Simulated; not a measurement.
# Rh2Si2La, PBE0: a self-consistent calculation at fixed positions

Program: an electronic-structure code (development build), plane waves with its own PAW datasets. The cell is a known structure type with other elements put in, at an estimated volume. It was generated, and needn't be a real material.

## Input

Lengths are in Å, energies in eV and positions fractional. Keys for the starting density, mixing and convergence are left out.

```yaml
crystal:
  lattice:
    - [0.0, 4.110904, 0.0]
    - [4.110904, 0.0, 0.0]
    - [2.055452, 2.055452, -5.13736]
  atoms:
    - { symbol: Rh, position: [0.75, 0.25, 0.5] }
    - { symbol: Rh, position: [0.25, 0.75, 0.5] }
    - { symbol: Si, position: [0.373, 0.373, 0.254] }
    - { symbol: Si, position: [0.627, 0.627, 0.746] }
    - { symbol: La, position: [0.0, 0.0, 0.0] }
kpoints:
  mp_grid: { grid: [3, 3, 2], shift: [0, 0, 0] }
magnetization:
  spin_polarized: false
scf:
  occupations: { method: fermi_dirac, width: 0.0719 }
hamiltonian:
  pseudopotentials: { kind: paw }
  xc: pbe0
basis:
  ecutwfc: 420
```

## Result

The hybrid ran on the mesh above. Its free energy and density were then corrected to a 5×5×4 mesh, by adding the change that a PBE run showed between the two meshes.

- Free energy: -20340.9476 eV per cell, -4068.1895 eV per atom (its zero depends on the PAW datasets)
- Valence electrons: 53
- k-points at the start of the run: 8
- Spin: not polarised

Electrons near each atom are the smooth valence density's integral over a sphere (radii in Å: Rh 1.40, Si 1.40, La 1.40). The spheres may overlap, only waves up to 11 Å⁻¹ are summed, and the values aren't ionic charges.

| Atom | Electrons |
|---|---|
| Rh 1 | 16.56 |
| Rh 2 | 16.56 |
| Si 3 | 3.76 |
| Si 4 | 3.76 |
| La 5 | 8.20 |

Long-wave Fourier components of the smooth valence density, as its integral over the cell times exp(-iG·r), in electrons:

| h k l | d, Å | Re | Im |
|---|---|---|---|
| 0 0 1 | 5.137 | -21.5 | 0.00 |
| 0 1 0 | 3.817 | 3.10 | 0.00 |
| 0 1 1 | 3.817 | 3.10 | 0.00 |
| 1 0 0 | 3.817 | 3.10 | 0.00 |
| 1 0 1 | 3.817 | 3.10 | 0.00 |
| 1 1 1 | 2.907 | -15.3 | 0.00 |
| 1 -1 0 | 2.907 | -15.3 | 0.00 |
| 0 1 2 | 2.631 | 4.05 | 0.00 |
| 0 1 -1 | 2.631 | 4.05 | 0.00 |
| 1 0 2 | 2.631 | 4.05 | 0.00 |
| 1 0 -1 | 2.631 | 4.05 | 0.00 |
| 0 0 2 | 2.569 | 19.9 | 0.00 |
| 1 1 0 | 2.530 | 20.9 | 0.00 |
| 1 1 2 | 2.530 | 20.9 | 0.00 |

This state isn't known to be the ground state.
